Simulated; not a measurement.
# Ni2Cl4, r2SCAN: a self-consistent calculation at fixed positions

Program: an electronic-structure code (development build), plane waves with its own PAW datasets. The cell matches entry 2310380 of the Crystallography Open Database, at 0.964 times its volume per atom.

## Input

Lengths are in Å, energies in eV and positions fractional. Keys for the starting density, mixing and convergence are left out.

```yaml
crystal:
  lattice:
    - [0.0, 1.98641645, 11.45865115]
    - [3.44055879, 0.0, 0.0]
    - [0.0, -1.98640657, 5.72932557]
  atoms:
    - { symbol: Ni, position: [0.0, 0.0, 0.0] }
    - { symbol: Ni, position: [0.5, 0.5, 0.0] }
    - { symbol: Cl, position: [0.2551, 0.0, 0.2551] }
    - { symbol: Cl, position: [0.7551, 0.5, 0.2551] }
    - { symbol: Cl, position: [0.2449, 0.5, 0.7449] }
    - { symbol: Cl, position: [0.7449, 0.0, 0.7449] }
kpoints:
  mp_grid: { grid: [3, 5, 6], shift: [0.5, 0.0, 0.5] }
magnetization:
  spin_polarized: true
scf:
  occupations: { method: fermi_dirac, width: 0.0109 }
hamiltonian:
  pseudopotentials: { kind: paw }
  xc: r2scan
basis:
  ecutwfc: 500
```

## Result

- Free energy: -16031.0494 eV per cell, -2671.8416 eV per atom (its zero depends on the PAW datasets)
- Energy extrapolated to zero smearing: -16031.0494 eV per cell
- Valence electrons: 64
- k-points at the start of the run: 27
- Spin: collinear
- Total spin moment of the cell: about 4.0 μB

Electrons near each atom are the smooth valence density's integral over a sphere (radii in Å: Ni 1.38, Cl 1.28). The spheres may overlap, only waves up to 11 Å⁻¹ are summed, and the values aren't ionic charges. The spin moments are the program's own, from other spheres that don't overlap.

| Atom | Electrons | Spin moment, μB |
|---|---|---|
| Ni 1 | 17.27 | 1.59 |
| Ni 2 | 17.27 | 1.59 |
| Cl 3 | 6.28 | 0.17 |
| Cl 4 | 6.28 | 0.17 |
| Cl 5 | 6.28 | 0.17 |
| Cl 6 | 6.28 | 0.17 |

Long-wave Fourier components of the smooth valence density, as its integral over the cell times exp(-iG·r), in electrons:

| h k l | d, Å | Re | Im |
|---|---|---|---|
| 2 0 1 | 5.729 | 34.8 | 0.00 |
| 0 0 1 | 2.936 | 26.2 | 0.00 |
| 1 1 0 | 2.936 | 26.2 | 0.00 |
| 1 -1 0 | 2.936 | 26.2 | 0.00 |
| 4 0 2 | 2.865 | 13.7 | 0.00 |
| 2 0 0 | 2.815 | 13.4 | 0.00 |
| 1 1 1 | 2.815 | 13.4 | 0.00 |
| 1 -1 1 | 2.815 | 13.4 | 0.00 |
| 2 0 2 | 2.449 | 33.8 | 0.00 |
| 3 1 1 | 2.449 | 33.8 | 0.00 |
| 3 -1 1 | 2.449 | 33.8 | 0.00 |
| 4 0 1 | 2.252 | 21.5 | 0.00 |
| 3 1 2 | 2.252 | 21.5 | 0.00 |
| 3 -1 2 | 2.252 | 21.5 | 0.00 |

This state isn't known to be the ground state.
